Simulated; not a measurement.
# Sb2Na2Sr2O, HSE06: a self-consistent calculation at fixed positions

Program: an electronic-structure code (development build), plane waves with its own PAW datasets. The cell is a known structure type with other elements put in, at an estimated volume. It was generated, and needn't be a real material.

## Input

Lengths are in Å, energies in eV and positions fractional. Keys for the starting density, mixing and convergence are left out.

```yaml
crystal:
  lattice:
    - [0.0, 4.501719, 0.0]
    - [4.501719, 0.0, 0.0]
    - [2.250859, 2.250859, -8.974994]
  atoms:
    - { symbol: Sb, position: [0.12149, 0.12149, 0.75702] }
    - { symbol: Sb, position: [0.87851, 0.87851, 0.24298] }
    - { symbol: Na, position: [0.3188, 0.3188, 0.3624] }
    - { symbol: Na, position: [0.6812, 0.6812, 0.6376] }
    - { symbol: Sr, position: [0.5, 0.0, 0.0] }
    - { symbol: Sr, position: [0.0, 0.5, 0.0] }
    - { symbol: O, position: [0.5, 0.5, 0.0] }
kpoints:
  mp_grid: { grid: [3, 3, 1], shift: [0, 0, 0] }
magnetization:
  spin_polarized: false
scf:
  occupations: { method: gaussian, width: 0.0732 }
hamiltonian:
  pseudopotentials: { kind: paw }
  xc: hse06
basis:
  ecutwfc: 420
```

## Result

The hybrid ran on the mesh above. Its free energy and density were then corrected to a 4×4×2 mesh, by adding the change that a PBE run showed between the two meshes.

- Free energy: -23613.8820 eV per cell, -3373.4117 eV per atom (its zero depends on the PAW datasets)
- Valence electrons: 74
- k-points at the start of the run: 4
- Spin: not polarised

Electrons near each atom are the smooth valence density's integral over a sphere (radii in Å: Sb 1.40, Na 1.40, Sr 1.40, O 0.95). The spheres may overlap, only waves up to 11 Å⁻¹ are summed, and the values aren't ionic charges.

| Atom | Electrons |
|---|---|
| Sb 1 | 13.17 |
| Sb 2 | 13.17 |
| Na 3 | 8.19 |
| Na 4 | 8.19 |
| Sr 5 | 8.38 |
| Sr 6 | 8.38 |
| O 7 | 5.79 |

Long-wave Fourier components of the smooth valence density, as its integral over the cell times exp(-iG·r), in electrons:

| h k l | d, Å | Re | Im |
|---|---|---|---|
| 0 0 1 | 8.975 | 14.0 | 0.00 |
| 0 0 2 | 4.487 | -6.54 | 0.00 |
| 0 1 1 | 4.367 | 4.79 | 0.00 |
| 1 0 1 | 4.367 | 4.79 | 0.00 |
| 0 1 0 | 4.367 | 4.79 | 0.00 |
| 1 0 0 | 4.367 | 4.79 | 0.00 |
| 0 1 2 | 3.597 | -4.92 | 0.00 |
| 0 1 -1 | 3.597 | -4.93 | 0.00 |
| 1 0 2 | 3.597 | -4.92 | 0.00 |
| 1 0 -1 | 3.597 | -4.93 | 0.00 |
| 1 1 1 | 3.183 | 27.1 | 0.00 |
| 1 -1 0 | 3.183 | 27.1 | 0.00 |
| 1 1 0 | 3.000 | -12.5 | 0.00 |
| 1 1 2 | 3.000 | -12.4 | 0.00 |

This state isn't known to be the ground state.
